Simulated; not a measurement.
# Ag2Hg2As2S6, RPBE: a self-consistent calculation at fixed positions

Program: an electronic-structure code (development build), plane waves with its own PAW datasets. The cell is a slab in vacuum. It was generated, and needn't be a real material.

## Input

Lengths are in Å, energies in eV and positions fractional. Keys for the starting density, mixing and convergence are left out.

```yaml
crystal:
  lattice:
    - [6.635382, 0.0, 0.0]
    - [-3.408134, 5.52554, 0.0]
    - [0.0, 0.0, 15.852585]
  atoms:
    - { symbol: Ag, position: [0.393456, 0.450949, 0.373014] }
    - { symbol: Ag, position: [0.193401, 0.152015, 0.159322] }
    - { symbol: Hg, position: [0.867342, 0.508152, 0.141822] }
    - { symbol: Hg, position: [0.73976, 0.125693, 0.355391] }
    - { symbol: As, position: [0.062632, 0.786281, 0.35356] }
    - { symbol: As, position: [0.544643, 0.832868, 0.143036] }
    - { symbol: S, position: [0.765172, 0.787991, 0.300579] }
    - { symbol: S, position: [0.534829, 0.51838, 0.084392] }
    - { symbol: S, position: [0.253763, 0.832725, 0.058476] }
    - { symbol: S, position: [0.053584, 0.497492, 0.271342] }
    - { symbol: S, position: [0.344574, 0.09568, 0.290391] }
    - { symbol: S, position: [0.842662, 0.106654, 0.076507] }
kpoints:
  mp_grid: { grid: [3, 3, 1], shift: [0.0, 0.0, 0.0] }
magnetization:
  spin_polarized: false
scf:
  occupations: { method: fermi_dirac }
  lower_state_search: "off"
hamiltonian:
  pseudopotentials: { kind: paw }
  xc: rpbe
basis:
  ecutwfc: 420
```

## Result

- Free energy: -58009.2304 eV per cell, -4834.1025 eV per atom (its zero depends on the PAW datasets)
- Energy extrapolated to zero smearing: -58009.1651 eV per cell
- Valence electrons: 144
- k-points at the start of the run: 5
- Spin: not polarised

Electrons near each atom are the smooth valence density's integral over a sphere (radii in Å: Ag 1.40, Hg 1.40, As 1.40, S 1.32). The spheres may overlap, only waves up to 11 Å⁻¹ are summed, and the values aren't ionic charges.

| Atom | Electrons |
|---|---|
| Ag 1 | 17.92 |
| Ag 2 | 18.05 |
| Hg 3 | 18.65 |
| Hg 4 | 18.56 |
| As 5 | 14.44 |
| As 6 | 14.32 |
| S 7 | 5.48 |
| S 8 | 5.40 |
| S 9 | 5.19 |
| S 10 | 5.41 |
| S 11 | 5.50 |
| S 12 | 5.41 |

Long-wave Fourier components of the smooth valence density, as its integral over the cell times exp(-iG·r), in electrons:

| h k l | d, Å | Re | Im |
|---|---|---|---|
| 0 0 1 | 15.853 | 9.33 | -108 |
| 0 0 2 | 7.926 | -27.5 | -4.08 |
| 1 -1 0 | 5.730 | 2.98 | -1.10 |
| 1 0 0 | 5.647 | 2.84 | 1.96 |
| 0 1 0 | 5.526 | -0.14 | -2.33 |
| 1 -1 1 | 5.388 | -5.02 | -6.22 |
| 1 -1 -1 | 5.388 | -0.39 | -0.80 |
| 1 0 1 | 5.320 | 4.56 | -3.27 |
| 1 0 -1 | 5.320 | 1.77 | 5.57 |
| 0 0 3 | 5.284 | 7.87 | -41.1 |
| 0 1 1 | 5.218 | -1.86 | 3.68 |
| 0 1 -1 | 5.218 | 4.00 | 5.08 |
| 1 -1 2 | 4.644 | -6.30 | 5.12 |
| 1 -1 -2 | 4.644 | 4.26 | 3.99 |

This state isn't known to be the ground state.
